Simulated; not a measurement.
# Sc10Sn6, PBE: a self-consistent calculation at fixed positions

Program: an electronic-structure code (development build), plane waves with its own PAW datasets. The cell matches entry 8104090 of the Crystallography Open Database, at 1.015 times its volume per atom.

## Input

Lengths are in Å, energies in eV and positions fractional. Keys for the starting density, mixing and convergence are left out.

```yaml
crystal:
  lattice:
    - [8.390936, 0.0, 0.0]
    - [-4.195468, 7.266765, 0.0]
    - [0.0, 0.0, 6.084931]
  atoms:
    - { symbol: Sc, position: [0.2376, 0.0, 0.25] }
    - { symbol: Sc, position: [0.2376, 0.2376, 0.75] }
    - { symbol: Sc, position: [0.0, 0.2376, 0.25] }
    - { symbol: Sc, position: [0.7624, 0.0, 0.75] }
    - { symbol: Sc, position: [0.7624, 0.7624, 0.25] }
    - { symbol: Sc, position: [0.0, 0.7624, 0.75] }
    - { symbol: Sc, position: [0.33333, 0.66667, 0.0] }
    - { symbol: Sc, position: [0.66666, 0.33333, 0.5] }
    - { symbol: Sc, position: [0.66667, 0.33333, 0.0] }
    - { symbol: Sc, position: [0.33334, 0.66667, 0.5] }
    - { symbol: Sn, position: [0.60493, 0.0, 0.25] }
    - { symbol: Sn, position: [0.60493, 0.60493, 0.75] }
    - { symbol: Sn, position: [0.0, 0.60493, 0.25] }
    - { symbol: Sn, position: [0.39507, 0.0, 0.75] }
    - { symbol: Sn, position: [0.39507, 0.39507, 0.25] }
    - { symbol: Sn, position: [0.0, 0.39507, 0.75] }
kpoints:
  mp_grid: { grid: [3, 3, 3], shift: [0.0, 0.0, 0.0] }
magnetization:
  spin_polarized: false
scf:
  occupations: { method: fermi_dirac }
  lower_state_search: "off"
hamiltonian:
  pseudopotentials: { kind: paw }
  xc: pbe
basis:
  ecutwfc: 420
```

## Result

- Free energy: -57514.4792 eV per cell, -3594.6550 eV per atom (its zero depends on the PAW datasets)
- Energy extrapolated to zero smearing: -57514.2876 eV per cell
- Valence electrons: 194
- k-points at the start of the run: 6
- Spin: not polarised

Electrons near each atom are the smooth valence density's integral over a sphere (radii in Å: Sc 1.40, Sn 1.40). The spheres may overlap, only waves up to 11 Å⁻¹ are summed, and the values aren't ionic charges.

| Atom | Electrons |
|---|---|
| Sc 1 | 9.42 |
| Sc 2 | 9.42 |
| Sc 3 | 9.42 |
| Sc 4 | 9.42 |
| Sc 5 | 9.42 |
| Sc 6 | 9.42 |
| Sc 7 | 9.58 |
| Sc 8 | 9.58 |
| Sc 9 | 9.58 |
| Sc 10 | 9.58 |
| Sn 11 | 12.48 |
| Sn 12 | 12.48 |
| Sn 13 | 12.48 |
| Sn 14 | 12.48 |
| Sn 15 | 12.48 |
| Sn 16 | 12.48 |

Long-wave Fourier components of the smooth valence density, as its integral over the cell times exp(-iG·r), in electrons:

| h k l | d, Å | Re | Im |
|---|---|---|---|
| 0 1 0 | 7.267 | -11.6 | 0.00 |
| 1 0 0 | 7.267 | -11.6 | 0.00 |
| 1 -1 0 | 7.267 | -11.6 | 0.00 |
| 1 1 0 | 4.196 | -8.81 | 0.00 |
| 1 -2 0 | 4.196 | -8.81 | 0.00 |
| 2 -1 0 | 4.196 | -8.81 | 0.00 |
| 0 2 0 | 3.633 | -0.36 | 0.00 |
| 2 0 0 | 3.633 | -0.36 | 0.00 |
| 2 -2 0 | 3.633 | -0.36 | 0.00 |
| 1 1 1 | 3.454 | 14.5 | 0.00 |
| 1 1 -1 | 3.454 | -14.5 | 0.00 |
| 1 -2 1 | 3.454 | 14.5 | 0.00 |
| 1 -2 -1 | 3.454 | -14.5 | 0.00 |
| 2 -1 1 | 3.454 | -14.5 | 0.00 |

This state isn't known to be the ground state.
